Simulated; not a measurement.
# Au2Sb4, a composed functional: a self-consistent calculation at fixed positions

Program: an electronic-structure code (development build), plane waves with its own PAW datasets. The cell is a known structure type with other elements put in, at an estimated volume. It was generated, and needn't be a real material.

## Input

Lengths are in Å, energies in eV and positions fractional. Keys for the starting density, mixing and convergence are left out.

```yaml
crystal:
  lattice:
    - [4.425427, 0.0, 0.0]
    - [2.212713, -8.041048, 0.0]
    - [0.0, 0.0, -4.346001]
  atoms:
    - { symbol: Au, position: [0.0974, 0.8052, 0.75] }
    - { symbol: Au, position: [0.9026, 0.1948, 0.25] }
    - { symbol: Sb, position: [0.4342, 0.1316, 0.75] }
    - { symbol: Sb, position: [0.5658, 0.8684, 0.25] }
    - { symbol: Sb, position: [0.7449, 0.5102, 0.75] }
    - { symbol: Sb, position: [0.2551, 0.4898, 0.25] }
kpoints:
  mp_grid: { grid: [4, 3, 4], shift: [0.5, 0.0, 0.5] }
magnetization:
  spin_polarized: false
scf:
  occupations: { method: fermi_dirac }
  lower_state_search: "off"
hamiltonian:
  pseudopotentials: { kind: paw }
  xc:
    exchange: { pbe: { weight: 1.0, kappa: 1.24, mu: 0.1254 } }
    correlation: pbe
basis:
  ecutwfc: 420
```

## Result

- Free energy: -51604.1634 eV per cell, -8600.6939 eV per atom (its zero depends on the PAW datasets)
- Energy extrapolated to zero smearing: -51604.1109 eV per cell
- Valence electrons: 98
- k-points at the start of the run: 12
- Spin: not polarised

Electrons near each atom are the smooth valence density's integral over a sphere (radii in Å: Au 1.40, Sb 1.40). The spheres may overlap, only waves up to 11 Å⁻¹ are summed, and the values aren't ionic charges.

| Atom | Electrons |
|---|---|
| Au 1 | 17.68 |
| Au 2 | 17.68 |
| Sb 3 | 12.89 |
| Sb 4 | 12.89 |
| Sb 5 | 12.92 |
| Sb 6 | 12.92 |

Long-wave Fourier components of the smooth valence density, as its integral over the cell times exp(-iG·r), in electrons:

| h k l | d, Å | Re | Im |
|---|---|---|---|
| 0 1 0 | 8.041 | 3.24 | 0.00 |
| 1 0 0 | 4.267 | 3.14 | 0.00 |
| 1 1 0 | 4.267 | 3.14 | 0.00 |
| 0 2 0 | 4.021 | -2.45 | 0.00 |
| 0 1 1 | 3.823 | -12.2 | 0.00 |
| 0 1 -1 | 3.823 | 12.2 | 0.00 |
| 1 2 0 | 3.413 | -11.2 | 0.00 |
| 1 -1 0 | 3.413 | -11.2 | 0.00 |
| 1 0 1 | 3.045 | 3.00 | 0.00 |
| 1 0 -1 | 3.045 | -3.00 | 0.00 |
| 1 1 1 | 3.045 | -3.00 | 0.00 |
| 1 1 -1 | 3.045 | 3.00 | 0.00 |
| 0 2 1 | 2.951 | 4.78 | 0.00 |
| 0 2 -1 | 2.951 | -4.78 | 0.00 |

This state isn't known to be the ground state.
